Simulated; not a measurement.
# Y2Se6Ag2Ba2, a composed functional: a self-consistent calculation at fixed positions

Program: an electronic-structure code (development build), plane waves with its own PAW datasets. The cell matches entry 1509225 of the Crystallography Open Database, at 1.014 times its volume per atom.

## Input

Lengths are in Å, energies in eV and positions fractional. Keys for the starting density, mixing and convergence are left out.

```yaml
crystal:
  lattice:
    - [4.25881, 0.0, 0.0]
    - [2.129405, -7.047783, 0.0]
    - [0.0, 0.0, -10.685704]
  atoms:
    - { symbol: "Y", position: [0.0, 0.0, 0.0] }
    - { symbol: "Y", position: [0.0, 0.0, 0.5] }
    - { symbol: Se, position: [0.63717, 0.72566, 0.95087] }
    - { symbol: Se, position: [0.36283, 0.27434, 0.45087] }
    - { symbol: Se, position: [0.36283, 0.27434, 0.04913] }
    - { symbol: Se, position: [0.63717, 0.72566, 0.54913] }
    - { symbol: Ag, position: [0.53155, 0.9369, 0.75] }
    - { symbol: Ag, position: [0.46845, 0.0631, 0.25] }
    - { symbol: Se, position: [0.0787, 0.8426, 0.25] }
    - { symbol: Se, position: [0.9213, 0.1574, 0.75] }
    - { symbol: Ba, position: [0.24967, 0.50066, 0.75] }
    - { symbol: Ba, position: [0.75033, 0.49934, 0.25] }
kpoints:
  mp_grid: { grid: [5, 3, 2], shift: [0.0, 0.0, 0.0] }
magnetization:
  spin_polarized: false
scf:
  occupations: { method: fermi_dirac }
  lower_state_search: "off"
hamiltonian:
  pseudopotentials: { kind: paw }
  xc: { exchange: r2scan, correlation: pbe }
total_charge: 2
basis:
  ecutwfc: 500
```

## Result

- Free energy: -67759.2337 eV per cell, -5646.6028 eV per atom (its zero depends on the PAW datasets)
- Energy extrapolated to zero smearing: -67759.1071 eV per cell
- Valence electrons: 174
- k-points at the start of the run: 16
- Spin: not polarised

Electrons near each atom are the smooth valence density's integral over a sphere (radii in Å: Y 1.40, Se 1.40, Ag 1.40, Ba 1.40). The spheres may overlap, only waves up to 11 Å⁻¹ are summed, and the values aren't ionic charges.

| Atom | Electrons |
|---|---|
| Y 1 | 8.64 |
| Y 2 | 8.64 |
| Se 3 | 15.02 |
| Se 4 | 15.02 |
| Se 5 | 15.02 |
| Se 6 | 15.02 |
| Ag 7 | 18.06 |
| Ag 8 | 18.06 |
| Se 9 | 15.10 |
| Se 10 | 15.10 |
| Ba 11 | 7.28 |
| Ba 12 | 7.28 |

Long-wave Fourier components of the smooth valence density, as its integral over the cell times exp(-iG·r), in electrons:

| h k l | d, Å | Re | Im |
|---|---|---|---|
| 0 1 0 | 7.048 | 42.1 | 0.00 |
| 0 1 1 | 5.883 | -6.36 | 0.00 |
| 0 1 -1 | 5.883 | 6.36 | 0.00 |
| 0 0 2 | 5.343 | -12.1 | 0.00 |
| 0 1 2 | 4.258 | -23.8 | 0.00 |
| 0 1 -2 | 4.258 | -23.8 | 0.00 |
| 1 0 0 | 4.077 | -26.6 | 0.00 |
| 1 1 0 | 4.077 | -26.6 | 0.00 |
| 1 0 1 | 3.809 | -19.4 | 0.00 |
| 1 0 -1 | 3.809 | 19.4 | 0.00 |
| 1 1 1 | 3.809 | 19.4 | 0.00 |
| 1 1 -1 | 3.809 | -19.4 | 0.00 |
| 0 2 0 | 3.524 | -14.8 | 0.00 |
| 0 2 1 | 3.347 | 6.50 | 0.00 |

This state isn't known to be the ground state.
